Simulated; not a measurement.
# La6Au8C2, r2SCAN: a self-consistent calculation at fixed positions

Program: an electronic-structure code (development build), plane waves with its own PAW datasets. The cell is a known structure type with other elements put in, at an estimated volume. It was generated, and needn't be a real material.

## Input

Lengths are in Å, energies in eV and positions fractional. Keys for the starting density, mixing and convergence are left out.

```yaml
crystal:
  lattice:
    - [-4.01672, 4.01672, 5.569152]
    - [4.01672, -4.01672, 5.569152]
    - [4.01672, 4.01672, -5.569152]
  atoms:
    - { symbol: La, position: [0.25, 0.25, 0.0] }
    - { symbol: La, position: [0.75, 0.75, 0.0] }
    - { symbol: La, position: [0.66103, 0.83897, 0.5] }
    - { symbol: La, position: [0.83897, 0.33897, 0.17794] }
    - { symbol: La, position: [0.33897, 0.16103, 0.5] }
    - { symbol: La, position: [0.16103, 0.66103, 0.82206] }
    - { symbol: Au, position: [0.34241, 0.55607, 0.5] }
    - { symbol: Au, position: [0.55607, 0.05607, 0.21366] }
    - { symbol: Au, position: [0.05607, 0.84241, 0.5] }
    - { symbol: Au, position: [0.84241, 0.34241, 0.78634] }
    - { symbol: Au, position: [0.15759, 0.65759, 0.21366] }
    - { symbol: Au, position: [0.94393, 0.15759, 0.5] }
    - { symbol: Au, position: [0.44393, 0.94393, 0.78634] }
    - { symbol: Au, position: [0.65759, 0.44393, 0.5] }
    - { symbol: C, position: [0.0, 0.0, 0.0] }
    - { symbol: C, position: [0.5, 0.5, 0.0] }
kpoints:
  mp_grid: { grid: [3, 3, 3], shift: [0.0, 0.0, 0.0] }
magnetization:
  spin_polarized: false
scf:
  occupations: { method: methfessel_paxton, width: 0.1352 }
  lower_state_search: "off"
hamiltonian:
  pseudopotentials: { kind: paw }
  xc: r2scan
basis:
  ecutwfc: 500
```

## Result

- Free energy: -143405.1694 eV per cell, -8962.8231 eV per atom (its zero depends on the PAW datasets)
- Energy extrapolated to zero smearing: -143405.1713 eV per cell
- Valence electrons: 226
- k-points at the start of the run: 6
- Spin: not polarised

Electrons near each atom are the smooth valence density's integral over a sphere (radii in Å: La 1.40, Au 1.40, C 1.06). The spheres may overlap, only waves up to 11 Å⁻¹ are summed, and the values aren't ionic charges.

| Atom | Electrons |
|---|---|
| La 1 | 8.22 |
| La 2 | 8.22 |
| La 3 | 8.14 |
| La 4 | 8.14 |
| La 5 | 8.14 |
| La 6 | 8.14 |
| Au 7 | 18.14 |
| Au 8 | 18.14 |
| Au 9 | 18.14 |
| Au 10 | 18.14 |
| Au 11 | 18.14 |
| Au 12 | 18.14 |
| Au 13 | 18.14 |
| Au 14 | 18.14 |
| C 15 | 3.33 |
| C 16 | 3.33 |

Long-wave Fourier components of the smooth valence density, as its integral over the cell times exp(-iG·r), in electrons:

| h k l | d, Å | Re | Im |
|---|---|---|---|
| 0 0 1 | 5.681 | -36.6 | 0.00 |
| 1 -1 0 | 5.681 | -36.6 | 0.00 |
| 1 1 -1 | 5.569 | -82.2 | 0.00 |
| 1 -1 1 | 4.017 | -18.4 | 0.00 |
| 1 -1 -1 | 4.017 | -18.4 | 0.00 |
| 0 2 -1 | 3.977 | 23.4 | 0.00 |
| 1 1 0 | 3.977 | 23.4 | 0.00 |
| 1 1 -2 | 3.977 | 23.4 | 0.00 |
| 2 0 -1 | 3.977 | 23.4 | 0.00 |
| 0 1 1 | 3.419 | 10.3 | 0.00 |
| 0 1 -2 | 3.419 | -10.3 | 0.00 |
| 1 0 1 | 3.419 | -10.3 | 0.00 |
| 1 0 -2 | 3.419 | 10.3 | 0.00 |
| 1 -2 0 | 3.419 | -10.3 | 0.00 |

This state isn't known to be the ground state.
